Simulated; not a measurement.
# Zr2Cu, HSE06: a self-consistent calculation at fixed positions

Program: an electronic-structure code (development build), plane waves with its own PAW datasets. The cell is a known structure type with other elements put in, then strained and with its atoms displaced. It was generated, and needn't be a real material.

## Input

Lengths are in Å, energies in eV and positions fractional. Keys for the starting density, mixing and convergence are left out.

```yaml
crystal:
  lattice:
    - [-0.02024, 3.341337, 0.019645]
    - [3.307686, -0.02024, 0.021413]
    - [1.608478, 1.628213, -5.400486]
  atoms:
    - { symbol: Zr, position: [0.342669, 0.353705, 0.305531] }
    - { symbol: Zr, position: [0.644684, 0.648323, 0.687241] }
    - { symbol: Cu, position: [0.987352, 0.977577, 0.014364], spin: 1.0 }
kpoints:
  mp_grid: { grid: [3, 3, 2], shift: [0, 0, 0] }
magnetization:
  spin_polarized: true
scf:
  occupations: { method: gaussian, width: 0.0128 }
hamiltonian:
  pseudopotentials: { kind: paw }
  xc: hse06
basis:
  ecutwfc: 420
```

## Result

The hybrid ran on the mesh above. Its free energy and density were then corrected to a 6×6×4 mesh, by adding the change that a PBE run showed between the two meshes.

- Free energy: -14996.5497 eV per cell, -4998.8499 eV per atom (its zero depends on the PAW datasets)
- Valence electrons: 43
- k-points at the start of the run: 10
- Spin: collinear
- Total spin moment of the cell: about 0.0 μB

Electrons near each atom are the smooth valence density's integral over a sphere (radii in Å: Zr 1.40, Cu 1.40). The spheres may overlap, only waves up to 11 Å⁻¹ are summed, and the values aren't ionic charges. The spin moments are the program's own, from other spheres that don't overlap.

| Atom | Electrons | Spin moment, μB |
|---|---|---|
| Zr 1 | 9.96 | 0.02 |
| Zr 2 | 9.93 | 0.02 |
| Cu 3 | 18.62 | 0.01 |

Long-wave Fourier components of the smooth valence density, as its integral over the cell times exp(-iG·r), in electrons:

| h k l | d, Å | Re | Im |
|---|---|---|---|
| 0 0 1 | 5.420 | 10.4 | -1.73 |
| 1 0 0 | 3.204 | 7.70 | 0.90 |
| 1 0 1 | 3.182 | 8.23 | -0.58 |
| 0 1 0 | 3.175 | 7.37 | 2.16 |
| 0 1 1 | 3.152 | 8.45 | 0.66 |
| 0 0 2 | 2.710 | 6.19 | -2.85 |
| 1 0 -1 | 2.468 | 21.7 | 2.37 |
| 0 1 -1 | 2.456 | 21.4 | 2.76 |
| 1 0 2 | 2.439 | 21.6 | -0.59 |
| 0 1 2 | 2.424 | 21.6 | -0.18 |
| 1 -1 0 | 2.365 | 21.2 | -0.40 |
| 1 1 1 | 2.336 | 20.8 | 2.11 |
| 1 -1 1 | 2.168 | 9.51 | -2.00 |
| 1 -1 -1 | 2.167 | 9.33 | 0.29 |

This state isn't known to be the ground state.
